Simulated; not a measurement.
# Ca2Cd2Sn2, PBE: a self-consistent calculation at fixed positions

Program: an electronic-structure code (development build), plane waves with its own PAW datasets. The cell is a known structure type with other elements put in, at an estimated volume. It was generated, and needn't be a real material.

## Input

Lengths are in Å, energies in eV and positions fractional. Keys for the starting density, mixing and convergence are left out.

```yaml
crystal:
  lattice:
    - [4.846434, 0.0, 0.0]
    - [-2.423217, 4.197137, 0.0]
    - [0.0, 0.0, 7.941697]
  atoms:
    - { symbol: Ca, position: [0.0, 0.0, 0.247] }
    - { symbol: Ca, position: [0.0, 0.0, 0.747] }
    - { symbol: Cd, position: [0.3333, 0.6667, 0.0518] }
    - { symbol: Cd, position: [0.6666, 0.3333, 0.5518] }
    - { symbol: Sn, position: [0.3333, 0.6667, 0.467] }
    - { symbol: Sn, position: [0.6666, 0.3333, 0.967] }
kpoints:
  mp_grid: { grid: [4, 4, 3], shift: [0.0, 0.0, 0.0] }
magnetization:
  spin_polarized: false
scf:
  occupations: { method: cold, width: 0.1997 }
  lower_state_search: "off"
hamiltonian:
  pseudopotentials: { kind: paw }
  xc: pbe
basis:
  ecutwfc: 420
```

## Result

- Free energy: -32193.9915 eV per cell, -5365.6652 eV per atom (its zero depends on the PAW datasets)
- Energy extrapolated to zero smearing: -32193.9908 eV per cell
- Valence electrons: 88
- k-points at the start of the run: 17
- Spin: not polarised

Electrons near each atom are the smooth valence density's integral over a sphere (radii in Å: Ca 1.40, Cd 1.40, Sn 1.40). The spheres may overlap, only waves up to 11 Å⁻¹ are summed, and the values aren't ionic charges.

| Atom | Electrons |
|---|---|
| Ca 1 | 8.42 |
| Ca 2 | 8.42 |
| Cd 3 | 18.80 |
| Cd 4 | 18.80 |
| Sn 5 | 12.31 |
| Sn 6 | 12.31 |

Long-wave Fourier components of the smooth valence density, as the integral over the cell of the density times exp(-iG·r), in electrons:

| h k l | d, Å | Re | Im |
|---|---|---|---|
| 0 1 0 | 4.197 | -12.4 | 0.00 |
| 1 0 0 | 4.197 | -12.4 | -0.01 |
| 1 -1 0 | 4.197 | -12.4 | -0.01 |
| 0 0 2 | 3.971 | 29.7 | -11.5 |
| 0 1 1 | 3.711 | 11.9 | 8.65 |
| 0 1 -1 | 3.711 | -11.9 | 8.65 |
| 1 0 1 | 3.711 | -11.9 | -8.66 |
| 1 0 -1 | 3.711 | 11.9 | -8.65 |
| 1 -1 1 | 3.711 | 11.9 | 8.66 |
| 1 -1 -1 | 3.711 | -11.9 | 8.65 |
| 0 1 2 | 2.885 | -28.3 | 4.33 |
| 0 1 -2 | 2.885 | -28.3 | -4.33 |
| 1 0 2 | 2.885 | -28.4 | 4.33 |
| 1 0 -2 | 2.885 | -28.4 | -4.34 |

This state isn't known to be the ground state.
